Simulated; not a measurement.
# Tl4Se4, PBE: a self-consistent calculation at fixed positions

Program: an electronic-structure code (development build), plane waves with its own PAW datasets. The cell matches entry 1010454 of the Crystallography Open Database, at 1.041 times its volume per atom.

## Input

Lengths are in Å, energies in eV and positions fractional. Keys for the starting density, mixing and convergence are left out.

```yaml
crystal:
  lattice:
    - [-4.06433922, 4.06433922, 3.54742825]
    - [4.06433922, -4.06433922, 3.54742825]
    - [4.06433922, 4.06433922, -3.54742825]
  atoms:
    - { symbol: Tl, position: [0.25, 0.25, 0.0] }
    - { symbol: Tl, position: [0.75, 0.75, 0.0] }
    - { symbol: Tl, position: [0.75, 0.25, 0.5] }
    - { symbol: Tl, position: [0.25, 0.75, 0.5] }
    - { symbol: Se, position: [0.679, 0.179, 0.858] }
    - { symbol: Se, position: [0.179, 0.321, 0.5] }
    - { symbol: Se, position: [0.321, 0.821, 0.142] }
    - { symbol: Se, position: [0.821, 0.679, 0.5] }
kpoints:
  mp_grid: { grid: [4, 4, 3], shift: [0.5, 0.5, 0.5] }
magnetization:
  spin_polarized: false
scf:
  occupations: { method: methfessel_paxton, width: 0.0197 }
  lower_state_search: "off"
hamiltonian:
  pseudopotentials: { kind: paw }
  xc: pbe
basis:
  ecutwfc: 420
```

## Result

- Free energy: -67655.0857 eV per cell, -8456.8857 eV per atom (its zero depends on the PAW datasets)
- Energy extrapolated to zero smearing: -67655.0857 eV per cell
- Valence electrons: 116
- k-points at the start of the run: 16
- Spin: not polarised

Electrons near each atom are the smooth valence density's integral over a sphere (radii in Å: Tl 1.40, Se 1.40). The spheres may overlap, only waves up to 11 Å⁻¹ are summed, and the values aren't ionic charges.

| Atom | Electrons |
|---|---|
| Tl 1 | 11.15 |
| Tl 2 | 11.15 |
| Tl 3 | 11.28 |
| Tl 4 | 11.28 |
| Se 5 | 14.89 |
| Se 6 | 14.90 |
| Se 7 | 14.89 |
| Se 8 | 14.90 |

Long-wave Fourier components of the smooth valence density, as its integral over the cell times exp(-iG·r), in electrons:

| h k l | d, Å | Re | Im |
|---|---|---|---|
| 0 0 1 | 5.748 | -10.6 | 0.00 |
| 1 -1 0 | 5.748 | -10.6 | 0.00 |
| 1 -1 -1 | 4.064 | 3.62 | 0.00 |
| 1 -1 1 | 4.064 | 3.62 | 0.00 |
| 1 1 -1 | 3.547 | 16.0 | 0.00 |
| 0 1 1 | 3.235 | 32.1 | 0.00 |
| 0 1 -2 | 3.235 | -32.1 | 0.00 |
| 1 0 1 | 3.235 | -32.1 | 0.00 |
| 1 0 -2 | 3.235 | 32.1 | 0.00 |
| 1 -2 0 | 3.235 | -32.1 | 0.00 |
| 1 -2 1 | 3.235 | 32.1 | 0.00 |
| 2 -1 0 | 3.235 | 32.1 | 0.00 |
| 2 -1 -1 | 3.235 | -32.1 | 0.00 |
| 0 2 -1 | 3.019 | -8.19 | 0.00 |

This state isn't known to be the ground state.
